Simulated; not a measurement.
# Sn4F10O2, PBE: a self-consistent calculation at fixed positions

Program: an electronic-structure code (development build), plane waves with its own PAW datasets. The cell is strained, with displaced atoms. It was generated, and needn't be a real material.

## Input

Lengths are in Å, energies in eV and positions fractional. Keys for the starting density, mixing and convergence are left out.

```yaml
crystal:
  lattice:
    - [4.843592, 3.427849, -0.026071]
    - [4.868482, -3.462171, -0.038385]
    - [-0.843225, -3.455632, -7.331231]
  atoms:
    - { symbol: Sn, position: [0.709313, 0.023014, 0.66649] }
    - { symbol: Sn, position: [0.322167, 0.985818, 0.336255] }
    - { symbol: Sn, position: [0.00529, 0.506188, 0.510886] }
    - { symbol: Sn, position: [0.488654, 0.535819, 0.009573] }
    - { symbol: F, position: [0.772262, 0.27845, 0.503932] }
    - { symbol: F, position: [0.210039, 0.740503, 0.507863] }
    - { symbol: F, position: [0.13533, 0.381605, 0.751094] }
    - { symbol: F, position: [0.837849, 0.59324, 0.263719] }
    - { symbol: F, position: [0.082228, 0.863595, 0.808557] }
    - { symbol: F, position: [0.307877, 0.696877, 0.194962] }
    - { symbol: F, position: [0.926927, 0.102754, 0.195359] }
    - { symbol: F, position: [0.664777, 0.303964, 0.783816] }
    - { symbol: F, position: [0.667284, 0.780112, 0.858983] }
    - { symbol: F, position: [0.351443, 0.176424, 0.155055] }
    - { symbol: O, position: [0.702954, 0.792586, 0.499062] }
    - { symbol: O, position: [0.301894, 0.19549, 0.510356] }
kpoints:
  mp_grid: { grid: [4, 4, 3], shift: [0.5, 0.0, 0.0] }
magnetization:
  spin_polarized: false
scf:
  occupations: { method: fermi_dirac }
  lower_state_search: "off"
hamiltonian:
  pseudopotentials: { kind: paw }
  xc: pbe
basis:
  ecutwfc: 420
```

## Result

- Free energy: -33316.7471 eV per cell, -2082.2967 eV per atom (its zero depends on the PAW datasets)
- Energy extrapolated to zero smearing: -33316.7471 eV per cell
- Valence electrons: 138
- k-points at the start of the run: 24
- Spin: not polarised

Electrons near each atom are the smooth valence density's integral over a sphere (radii in Å: Sn 1.40, F 0.96, O 0.95). The spheres may overlap, only waves up to 11 Å⁻¹ are summed, and the values aren't ionic charges.

| Atom | Electrons |
|---|---|
| Sn 1 | 12.58 |
| Sn 2 | 12.81 |
| Sn 3 | 13.22 |
| Sn 4 | 11.79 |
| F 5 | 6.72 |
| F 6 | 6.69 |
| F 7 | 6.80 |
| F 8 | 6.78 |
| F 9 | 6.74 |
| F 10 | 6.66 |
| F 11 | 6.67 |
| F 12 | 6.67 |
| F 13 | 6.67 |
| F 14 | 6.79 |
| O 15 | 5.79 |
| O 16 | 5.72 |

Long-wave Fourier components of the smooth valence density, as its integral over the cell times exp(-iG·r), in electrons:

| h k l | d, Å | Re | Im |
|---|---|---|---|
| 0 0 1 | 7.331 | -21.4 | 0.92 |
| 0 1 0 | 5.365 | 1.00 | 3.23 |
| 1 0 -1 | 5.341 | 1.89 | -5.10 |
| 0 1 1 | 5.150 | -3.35 | 1.81 |
| 1 0 0 | 5.110 | -1.96 | 0.12 |
| 1 1 0 | 4.827 | -3.08 | -1.48 |
| 1 1 -1 | 4.251 | 43.6 | -2.65 |
| 1 1 1 | 3.843 | -0.25 | -1.26 |
| 0 1 -1 | 3.807 | -10.2 | 5.12 |
| 1 0 -2 | 3.806 | -8.19 | -0.80 |
| 0 0 2 | 3.665 | -3.14 | -3.41 |
| 0 1 2 | 3.584 | -32.5 | 4.77 |
| 1 0 1 | 3.564 | -33.3 | 1.23 |
| 1 -1 -1 | 3.445 | 42.0 | 4.36 |

This state isn't known to be the ground state.
